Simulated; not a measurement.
# Si4Cu4I3, r2SCAN: a self-consistent calculation at fixed positions

Program: an electronic-structure code (development build), plane waves with its own PAW datasets. The cell is a known structure type with other elements put in, then strained and with its atoms displaced. It was generated, and needn't be a real material.

## Input

Lengths are in Å, energies in eV and positions fractional. Keys for the starting density, mixing and convergence are left out.

```yaml
crystal:
  lattice:
    - [-0.053547, -0.031437, 4.360212]
    - [0.016003, -7.051427, 0.049768]
    - [7.387661, 3.524654, -2.293868]
  atoms:
    - { symbol: Si, position: [0.21358, 0.748865, 0.458084] }
    - { symbol: Si, position: [0.764681, 0.259065, 0.563141] }
    - { symbol: Cu, position: [0.295175, 0.135304, 0.683461] }
    - { symbol: Cu, position: [0.670357, 0.890265, 0.345782] }
    - { symbol: Cu, position: [0.25493, 0.468084, 0.640391] }
    - { symbol: Cu, position: [0.69497, 0.487662, 0.335082] }
    - { symbol: Si, position: [0.537523, 0.813894, 0.992067] }
    - { symbol: Si, position: [0.44694, 0.144916, 0.987045] }
    - { symbol: I, position: [0.088924, 0.097878, 0.21255] }
    - { symbol: I, position: [0.002295, 0.909756, 0.787516] }
    - { symbol: I, position: [0.969559, 0.547937, 0.01024] }
kpoints:
  mp_grid: { grid: [4, 3, 3], shift: [0.5, 0.0, 0.5] }
magnetization:
  spin_polarized: false
scf:
  occupations: { method: fermi_dirac }
  lower_state_search: "off"
hamiltonian:
  pseudopotentials: { kind: paw }
  xc: r2scan
total_charge: 2
basis:
  ecutwfc: 500
```

## Result

- Free energy: -51675.6231 eV per cell, -4697.7839 eV per atom (its zero depends on the PAW datasets)
- Energy extrapolated to zero smearing: -51675.5382 eV per cell
- Valence electrons: 141
- k-points at the start of the run: 18
- Spin: not polarised

Electrons near each atom are the smooth valence density's integral over a sphere (radii in Å: Si 1.40, Cu 1.40, I 1.40). The spheres may overlap, only waves up to 11 Å⁻¹ are summed, and the values aren't ionic charges.

| Atom | Electrons |
|---|---|
| Si 1 | 2.81 |
| Si 2 | 2.89 |
| Cu 3 | 18.45 |
| Cu 4 | 18.25 |
| Cu 5 | 18.25 |
| Cu 6 | 18.05 |
| Si 7 | 3.11 |
| Si 8 | 3.38 |
| I 9 | 15.01 |
| I 10 | 15.22 |
| I 11 | 14.95 |

Long-wave Fourier components of the smooth valence density, as its integral over the cell times exp(-iG·r), in electrons:

| h k l | d, Å | Re | Im |
|---|---|---|---|
| 0 0 1 | 7.367 | -15.4 | -0.17 |
| 0 1 0 | 6.372 | 3.51 | -2.82 |
| 0 1 -1 | 6.348 | -6.97 | 3.85 |
| 1 0 -1 | 4.208 | -21.8 | -5.95 |
| 1 0 0 | 4.152 | 14.0 | -6.91 |
| 0 1 1 | 4.039 | 11.0 | 7.74 |
| 0 1 -2 | 4.021 | -0.38 | 3.18 |
| 1 1 -1 | 3.732 | 28.7 | -1.01 |
| 1 -1 0 | 3.684 | 26.4 | -9.28 |
| 0 0 2 | 3.684 | -30.2 | -0.05 |
| 0 2 -1 | 3.525 | -8.02 | -8.15 |
| 1 1 -2 | 3.354 | -20.5 | 2.75 |
| 1 -1 -1 | 3.326 | -18.5 | -14.3 |
| 1 1 0 | 3.305 | -21.0 | -3.02 |

This state isn't known to be the ground state.
